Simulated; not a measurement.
# MgNa2Sb2, LDA: a self-consistent calculation at fixed positions

Program: an electronic-structure code (development build), plane waves with its own PAW datasets. The cell is a crystal's, with a point defect. It was generated, and needn't be a real material.

## Input

Lengths are in Å, energies in eV and positions fractional. Keys for the starting density, mixing and convergence are left out.

```yaml
crystal:
  lattice:
    - [4.64702, -0.059086, -0.020443]
    - [-0.059086, 4.531026, 0.026792]
    - [-0.033567, 0.043991, 7.603598]
  atoms:
    - { symbol: Mg, position: [0.025845, 0.987541, 0.971352] }
    - { symbol: Na, position: [0.500075, 0.962109, 0.661527] }
    - { symbol: Na, position: [0.00993, 0.52649, 0.345462] }
    - { symbol: Sb, position: [0.495499, 0.007508, 0.226299] }
    - { symbol: Sb, position: [0.002194, 0.546798, 0.782794] }
kpoints:
  mp_grid: { grid: [4, 4, 3], shift: [0.5, 0.5, 0.5] }
magnetization:
  spin_polarized: false
scf:
  occupations: { method: fermi_dirac, width: 0.0285 }
  lower_state_search: "off"
hamiltonian:
  pseudopotentials: { kind: paw }
  xc: lda
basis:
  ecutwfc: 420
```

## Result

- Free energy: -17506.7558 eV per cell, -3501.3512 eV per atom (its zero depends on the PAW datasets)
- Energy extrapolated to zero smearing: -17506.7524 eV per cell
- Valence electrons: 58
- k-points at the start of the run: 24
- Spin: not polarised

Electrons near each atom are the smooth valence density's integral over a sphere (radii in Å: Mg 1.40, Na 1.40, Sb 1.40). The spheres may overlap, only waves up to 11 Å⁻¹ are summed, and the values aren't ionic charges.

| Atom | Electrons |
|---|---|
| Mg 1 | 9.04 |
| Na 2 | 8.25 |
| Na 3 | 8.22 |
| Sb 4 | 13.03 |
| Sb 5 | 13.18 |

Long-wave Fourier components of the smooth valence density, as its integral over the cell times exp(-iG·r), in electrons:

| h k l | d, Å | Re | Im |
|---|---|---|---|
| 0 0 1 | 7.603 | 4.78 | 1.75 |
| 1 0 0 | 4.646 | 8.26 | -2.32 |
| 0 1 0 | 4.530 | 8.58 | 6.57 |
| 1 0 -1 | 3.979 | 8.33 | -11.6 |
| 1 0 1 | 3.949 | 7.70 | 9.40 |
| 0 1 1 | 3.911 | 3.34 | -7.82 |
| 0 1 -1 | 3.872 | 11.6 | 6.89 |
| 0 0 2 | 3.801 | -18.2 | 4.15 |
| 1 -1 0 | 3.286 | -25.0 | -4.24 |
| 1 1 0 | 3.202 | -24.2 | 2.35 |
| 1 -1 -1 | 3.032 | 10.7 | -4.35 |
| 1 -1 1 | 3.000 | 11.0 | -1.13 |
| 1 0 -2 | 2.954 | 6.47 | -21.1 |
| 1 1 1 | 2.954 | 11.1 | 1.57 |

This state isn't known to be the ground state.
